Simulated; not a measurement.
# Br2, r2SCAN: a self-consistent calculation at fixed positions

Program: an electronic-structure code (development build), plane waves with its own PAW datasets. The system is an isolated atom, molecule or cluster in a periodic box.

## Input

Lengths are in Å, energies in eV and positions fractional. Keys for the starting density, mixing and convergence are left out.

```yaml
crystal:
  lattice:
    - [11.414597, 0.0, 0.0]
    - [0.0, 10.849547, 0.0]
    - [0.0, 0.0, 12.809403]
  atoms:
    - { symbol: Br, position: [0.349333, 0.148442, 0.808577] }
    - { symbol: Br, position: [0.289943, 0.231573, 0.623625] }
kpoints:
  mp_grid: { grid: [1, 1, 1], shift: [0.0, 0.0, 0.0] }
magnetization:
  spin_polarized: false
scf:
  occupations: { method: fermi_dirac }
  lower_state_search: "off"
hamiltonian:
  pseudopotentials: { kind: paw }
  xc: r2scan
basis:
  ecutwfc: 500
```

## Result

- Free energy: -5584.8094 eV per cell, -2792.4047 eV per atom (its zero depends on the PAW datasets)
- Energy extrapolated to zero smearing: -5584.8071 eV per cell
- Valence electrons: 14
- k-points at the start of the run: 1
- Spin: not polarised

Electrons near each atom are the smooth valence density's integral over a sphere (radii in Å: Br 1.40). The spheres may overlap, only waves up to 11 Å⁻¹ are summed, and the values aren't ionic charges.

| Atom | Electrons |
|---|---|
| Br 1 | 5.81 |
| Br 2 | 5.81 |

Long-wave Fourier components of the smooth valence density, as its integral over the cell times exp(-iG·r), in electrons:

| h k l | d, Å | Re | Im |
|---|---|---|---|
| 0 0 1 | 12.809 | -2.37 | 10.9 |
| 1 0 0 | 11.415 | -5.45 | -11.6 |
| 0 1 0 | 10.850 | 4.63 | -11.7 |
| 1 0 1 | 8.522 | 8.84 | -2.02 |
| 1 0 -1 | 8.522 | -9.15 | 6.96 |
| 0 1 1 | 8.279 | 9.74 | 6.52 |
| 0 1 -1 | 8.279 | -8.25 | -1.37 |
| 1 1 0 | 7.864 | -12.1 | 0.73 |
| 1 -1 0 | 7.864 | 7.55 | -8.00 |
| 1 1 1 | 6.702 | 1.54 | -10.0 |
| 1 1 -1 | 6.702 | 2.49 | 8.89 |
| 1 -1 1 | 6.702 | 3.47 | 5.05 |
| 1 -1 -1 | 6.702 | -9.77 | -5.90 |
| 0 0 2 | 6.405 | -4.26 | -1.94 |

This state isn't known to be the ground state.
